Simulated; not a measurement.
# Na2C2, a composed functional: a self-consistent calculation at fixed positions

Program: an electronic-structure code (development build), plane waves with its own PAW datasets. The cell matches entry 1531708 of the Crystallography Open Database, at 1.020 times its volume per atom.

## Input

Lengths are in Å, energies in eV and positions fractional. Keys for the starting density, mixing and convergence are left out.

```yaml
crystal:
  lattice:
    - [-2.108747, 3.221889, 2.711225]
    - [4.217495, 0.0, 0.0]
    - [2.108747, 3.221889, -2.711225]
  atoms:
    - { symbol: Na, position: [0.2446, 0.0, 0.2446] }
    - { symbol: Na, position: [0.7554, 0.0, 0.7554] }
    - { symbol: C, position: [0.3886, 0.3886, 0.6114] }
    - { symbol: C, position: [0.6114, 0.6114, 0.3886] }
kpoints:
  mp_grid: { grid: [3, 3, 3], shift: [0, 0, 0] }
magnetization:
  spin_polarized: false
scf:
  occupations: { method: fermi_dirac, width: 0.0141 }
hamiltonian:
  pseudopotentials: { kind: paw }
  xc:
    exchange: pbe
    correlation: pbe
    exx: { coeff: 0.409, omega: 0.284 }
basis:
  ecutwfc: 420
```

## Result

The hybrid ran on the mesh above. Its free energy and density were then corrected to a 4×5×4 mesh, by adding the change that a PBE run showed between the two meshes.

- Free energy: -3474.1863 eV per cell, -868.5466 eV per atom (its zero depends on the PAW datasets)
- Valence electrons: 26
- k-points at the start of the run: 8
- Spin: not polarised

Electrons near each atom are the smooth valence density's integral over a sphere (radii in Å: Na 1.40, C 1.06). The spheres may overlap, only waves up to 11 Å⁻¹ are summed, and the values aren't ionic charges.

| Atom | Electrons |
|---|---|
| Na 1 | 8.27 |
| Na 2 | 8.27 |
| C 3 | 4.32 |
| C 4 | 4.32 |

Long-wave Fourier components of the smooth valence density, as its integral over the cell times exp(-iG·r), in electrons:

| h k l | d, Å | Re | Im |
|---|---|---|---|
| 0 0 1 | 4.149 | -4.27 | 0.00 |
| 1 0 0 | 4.149 | -4.27 | 0.00 |
| 0 1 1 | 3.529 | 6.23 | 0.00 |
| 1 -1 0 | 3.529 | 6.23 | 0.00 |
| 0 1 0 | 3.329 | 9.89 | 0.00 |
| 1 -1 -1 | 3.329 | 9.89 | 0.00 |
| 1 0 1 | 3.222 | -8.42 | 0.00 |
| 1 0 -1 | 2.711 | 13.4 | 0.00 |
| 0 1 2 | 2.315 | -14.2 | 0.00 |
| 1 1 1 | 2.315 | -14.2 | 0.00 |
| 1 -1 1 | 2.315 | -14.2 | 0.00 |
| 2 -1 0 | 2.315 | -14.2 | 0.00 |
| 0 1 -1 | 2.150 | 0.83 | 0.00 |
| 1 1 0 | 2.150 | 0.83 | 0.00 |

This state isn't known to be the ground state.
